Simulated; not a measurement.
# Zr3Cd, PBE: a self-consistent calculation at fixed positions

Program: an electronic-structure code (development build), plane waves with its own PAW datasets. The cell is a known structure type with other elements put in, at an estimated volume. It was generated, and needn't be a real material.

## Input

Lengths are in Å, energies in eV and positions fractional. Keys for the starting density, mixing and convergence are left out.

```yaml
crystal:
  lattice:
    - [4.352035, 0.0, 0.0]
    - [0.0, 4.352035, 0.0]
    - [0.0, 0.0, 4.352035]
  atoms:
    - { symbol: Zr, position: [0.0, 0.5, 0.5] }
    - { symbol: Zr, position: [0.5, 0.0, 0.5] }
    - { symbol: Zr, position: [0.5, 0.5, 0.0] }
    - { symbol: Cd, position: [0.0, 0.0, 0.0] }
kpoints:
  mp_grid: { grid: [4, 4, 4], shift: [0.0, 0.0, 0.0] }
magnetization:
  spin_polarized: false
scf:
  occupations: { method: fermi_dirac, width: 0.0177 }
  lower_state_search: "off"
hamiltonian:
  pseudopotentials: { kind: paw }
  xc: pbe
basis:
  ecutwfc: 420
```

## Result

- Free energy: -20806.0425 eV per cell, -5201.5106 eV per atom (its zero depends on the PAW datasets)
- Energy extrapolated to zero smearing: -20806.0358 eV per cell
- Valence electrons: 56
- k-points at the start of the run: 10
- Spin: not polarised

Electrons near each atom are the smooth valence density's integral over a sphere (radii in Å: Zr 1.40, Cd 1.40). The spheres may overlap, only waves up to 11 Å⁻¹ are summed, and the values aren't ionic charges.

| Atom | Electrons |
|---|---|
| Zr 1 | 10.17 |
| Zr 2 | 10.17 |
| Zr 3 | 10.17 |
| Cd 4 | 19.05 |

Long-wave Fourier components of the smooth valence density, as its integral over the cell times exp(-iG·r), in electrons:

| h k l | d, Å | Re | Im |
|---|---|---|---|
| 0 0 1 | 4.352 | 7.96 | 0.00 |
| 0 1 0 | 4.352 | 7.96 | 0.00 |
| 1 0 0 | 4.352 | 7.96 | 0.00 |
| 0 1 1 | 3.077 | 7.66 | 0.00 |
| 0 1 -1 | 3.077 | 7.66 | 0.00 |
| 1 0 1 | 3.077 | 7.66 | 0.00 |
| 1 0 -1 | 3.077 | 7.66 | 0.00 |
| 1 1 0 | 3.077 | 7.66 | 0.00 |
| 1 -1 0 | 3.077 | 7.66 | 0.00 |
| 1 1 1 | 2.513 | 25.7 | 0.00 |
| 1 1 -1 | 2.513 | 25.7 | 0.00 |
| 1 -1 1 | 2.513 | 25.7 | 0.00 |
| 1 -1 -1 | 2.513 | 25.7 | 0.00 |
| 0 0 2 | 2.176 | 21.2 | 0.00 |

This state isn't known to be the ground state.
